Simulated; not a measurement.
# KNiF2As, HSE06: a self-consistent calculation at fixed positions

Program: an electronic-structure code (development build), plane waves with its own PAW datasets. The cell is a crystal's, with a point defect. It was generated, and needn't be a real material.

## Input

Lengths are in Å, energies in eV and positions fractional. Keys for the starting density, mixing and convergence are left out.

```yaml
crystal:
  lattice:
    - [4.217455, 0.049195, 0.032425]
    - [0.049195, 4.126617, 0.010766]
    - [0.032425, 0.010766, 3.944708]
  atoms:
    - { symbol: K, position: [0.04077, 0.986632, 0.014226] }
    - { symbol: Ni, position: [0.493601, 0.500559, 0.501547], spin: 2.0 }
    - { symbol: F, position: [0.50541, 0.506829, 0.966894] }
    - { symbol: As, position: [0.006385, 0.462737, 0.46946] }
    - { symbol: F, position: [0.469348, 0.992234, 0.526992] }
kpoints:
  mp_grid: { grid: [4, 4, 5], shift: [0, 0, 0] }
magnetization:
  spin_polarized: true
scf:
  occupations: { method: fermi_dirac }
hamiltonian:
  pseudopotentials: { kind: paw }
  xc: hse06
basis:
  ecutwfc: 420
```

## Result

- Free energy: -13848.0238 eV per cell, -2769.6048 eV per atom (its zero depends on the PAW datasets)
- Energy extrapolated to zero smearing: -13848.0098 eV per cell
- Valence electrons: 56
- k-points at the start of the run: 42
- Spin: collinear
- Total spin moment of the cell: about 0.4 μB

Electrons near each atom are the smooth valence density's integral over a sphere (radii in Å: K 1.40, Ni 1.38, F 0.96, As 1.40). The spheres may overlap, only waves up to 11 Å⁻¹ are summed, and the values aren't ionic charges. The spin moments are the program's own, from other spheres that don't overlap.

| Atom | Electrons | Spin moment, μB |
|---|---|---|
| K 1 | 8.02 | 0.09 |
| Ni 2 | 18.36 | -0.97 |
| F 3 | 6.77 | 0.01 |
| As 4 | 14.50 | 0.41 |
| F 5 | 6.74 | 0.00 |

Long-wave Fourier components of the smooth valence density, as its integral over the cell times exp(-iG·r), in electrons:

| h k l | d, Å | Re | Im |
|---|---|---|---|
| 1 0 0 | 4.216 | -9.33 | -3.72 |
| 0 1 0 | 4.126 | -20.5 | -1.61 |
| 0 0 1 | 3.944 | -20.4 | -0.34 |
| 1 1 0 | 2.984 | 8.65 | -4.04 |
| 1 -1 0 | 2.915 | 8.39 | 0.90 |
| 1 0 1 | 2.903 | 8.22 | -3.57 |
| 0 1 1 | 2.858 | 16.4 | 3.62 |
| 1 0 -1 | 2.858 | 8.22 | 5.30 |
| 0 1 -1 | 2.844 | 17.3 | 1.47 |
| 1 1 1 | 2.397 | 9.15 | 2.82 |
| 1 1 -1 | 2.363 | 9.21 | -0.31 |
| 1 -1 1 | 2.352 | 9.27 | -1.81 |
| 1 -1 -1 | 2.336 | 8.35 | -4.82 |
| 2 0 0 | 2.108 | 29.1 | -0.02 |

This state isn't known to be the ground state.
